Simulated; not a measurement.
# HgAs2O6, r2SCAN with spin-orbit coupling: a self-consistent calculation at fixed positions

Program: an electronic-structure code (development build), plane waves with its own PAW datasets. The cell is strained, with displaced atoms. It was generated, and needn't be a real material.

## Input

Lengths are in Å, energies in eV and positions fractional. Keys for the starting density, mixing and convergence are left out.

```yaml
crystal:
  lattice:
    - [4.96662, -0.063969, 0.135124]
    - [-2.538709, 4.311811, -0.049007]
    - [0.138888, 0.022022, 5.081774]
  atoms:
    - { symbol: Hg, position: [0.008989, 0.014841, 0.005203] }
    - { symbol: As, position: [0.314545, 0.664071, 0.48824] }
    - { symbol: As, position: [0.662606, 0.310471, 0.490061] }
    - { symbol: O, position: [0.372719, 0.995773, 0.310026] }
    - { symbol: O, position: [0.998598, 0.367565, 0.301671] }
    - { symbol: O, position: [0.617317, 0.617854, 0.294359] }
    - { symbol: O, position: [0.967555, 0.616379, 0.71103] }
    - { symbol: O, position: [0.631865, 0.01158, 0.693607] }
    - { symbol: O, position: [0.381677, 0.367144, 0.692968] }
kpoints:
  mp_grid: { grid: [4, 4, 4], shift: [0.0, 0.5, 0.0] }
magnetization:
  noncollinear: true
  spin_orbit: true
scf:
  occupations: { method: cold, width: 0.0936 }
hamiltonian:
  pseudopotentials: { kind: paw_fr }
  xc: r2scan
basis:
  ecutwfc: 500
```

## Result

- Free energy: -26931.0164 eV per cell, -2992.3352 eV per atom (its zero depends on the PAW datasets)
- Energy extrapolated to zero smearing: -26931.0164 eV per cell
- Valence electrons: 86
- k-points at the start of the run: 32
- Spin: spinor wavefunctions, with every site's spin moment under 0.01 μB

Electrons near each atom are the smooth valence density's integral over a sphere (radii in Å: Hg 1.40, As 1.40, O 0.95). The spheres may overlap, only waves up to 11 Å⁻¹ are summed, and the values aren't ionic charges.

| Atom | Electrons |
|---|---|
| Hg 1 | 18.31 |
| As 2 | 15.66 |
| As 3 | 16.37 |
| O 4 | 5.87 |
| O 5 | 5.87 |
| O 6 | 5.73 |
| O 7 | 5.71 |
| O 8 | 5.78 |
| O 9 | 5.74 |

Long-wave Fourier components of the smooth valence density, as the integral over the cell of the density times exp(-iG·r), in electrons:

| h k l | d, Å | Re | Im |
|---|---|---|---|
| 0 0 1 | 5.076 | -18.6 | -2.08 |
| 1 -1 0 | 4.341 | -2.05 | -0.23 |
| 0 1 0 | 4.279 | 0.78 | -3.21 |
| 1 0 0 | 4.243 | 0.16 | -0.42 |
| 1 -1 1 | 3.371 | 28.4 | 0.92 |
| 1 0 1 | 3.341 | 23.3 | 0.33 |
| 0 1 1 | 3.287 | 23.3 | 0.45 |
| 0 1 -1 | 3.256 | 22.3 | 0.05 |
| 1 -1 -1 | 3.231 | 25.0 | -0.02 |
| 1 0 -1 | 3.176 | 25.4 | -0.41 |
| 0 0 2 | 2.538 | 9.40 | 1.80 |
| 1 -2 0 | 2.501 | 15.6 | 0.12 |
| 2 -1 0 | 2.480 | 17.1 | 0.44 |
| 1 1 0 | 2.445 | 16.4 | 0.27 |

This state isn't known to be the ground state.
